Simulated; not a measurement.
# Sb2I6, PBE: a self-consistent calculation at fixed positions

Program: an electronic-structure code (development build), plane waves with its own PAW datasets. The cell is a known structure type with other elements put in, then strained and with its atoms displaced. It was generated, and needn't be a real material.

## Input

Lengths are in Å, energies in eV and positions fractional. Keys for the starting density, mixing and convergence are left out.

```yaml
crystal:
  lattice:
    - [3.507134, 6.194463, -0.073361]
    - [-3.673469, 6.290497, 0.001977]
    - [-0.019237, -4.202509, 7.133343]
  atoms:
    - { symbol: Sb, position: [0.19387, 0.190761, 0.607371] }
    - { symbol: Sb, position: [0.827055, 0.81302, 0.405692] }
    - { symbol: I, position: [0.429361, 0.082467, 0.242582] }
    - { symbol: I, position: [0.76628, 0.396061, 0.231101] }
    - { symbol: I, position: [0.075606, 0.744128, 0.246948] }
    - { symbol: I, position: [0.54402, 0.946684, 0.752152] }
    - { symbol: I, position: [0.298065, 0.573768, 0.759173] }
    - { symbol: I, position: [0.94809, 0.259178, 0.773791] }
kpoints:
  mp_grid: { grid: [3, 3, 3], shift: [0.0, 0.0, 0.0] }
magnetization:
  spin_polarized: false
scf:
  occupations: { method: fermi_dirac }
  lower_state_search: "off"
hamiltonian:
  pseudopotentials: { kind: paw }
  xc: pbe
basis:
  ecutwfc: 420
```

## Result

- Free energy: -58045.3515 eV per cell, -7255.6689 eV per atom (its zero depends on the PAW datasets)
- Energy extrapolated to zero smearing: -58045.3514 eV per cell
- Valence electrons: 132
- k-points at the start of the run: 14
- Spin: not polarised

Electrons near each atom are the smooth valence density's integral over a sphere (radii in Å: Sb 1.40, I 1.40). The spheres may overlap, only waves up to 11 Å⁻¹ are summed, and the values aren't ionic charges.

| Atom | Electrons |
|---|---|
| Sb 1 | 13.42 |
| Sb 2 | 13.20 |
| I 3 | 15.13 |
| I 4 | 15.08 |
| I 5 | 15.25 |
| I 6 | 15.30 |
| I 7 | 15.08 |
| I 8 | 15.23 |

Long-wave Fourier components of the smooth valence density, as its integral over the cell times exp(-iG·r), in electrons:

| h k l | d, Å | Re | Im |
|---|---|---|---|
| 0 0 1 | 7.108 | -15.2 | 0.77 |
| 0 1 0 | 6.059 | 9.86 | -4.97 |
| 1 1 -1 | 6.009 | -1.32 | -2.98 |
| 1 0 0 | 5.872 | 6.86 | -4.39 |
| 0 1 -1 | 5.391 | -23.7 | -2.61 |
| 1 0 -1 | 5.384 | -26.6 | 7.51 |
| 1 1 0 | 5.358 | -18.1 | -1.18 |
| 0 1 1 | 4.094 | 5.39 | -3.27 |
| 1 1 -2 | 4.077 | 11.2 | 0.39 |
| 1 0 1 | 3.981 | 11.5 | -4.45 |
| 1 2 -1 | 3.642 | -10.9 | 1.14 |
| 1 -1 0 | 3.589 | -15.9 | -0.36 |
| 2 1 -1 | 3.558 | -15.7 | 3.88 |
| 0 0 2 | 3.554 | -62.0 | 0.29 |

This state isn't known to be the ground state.
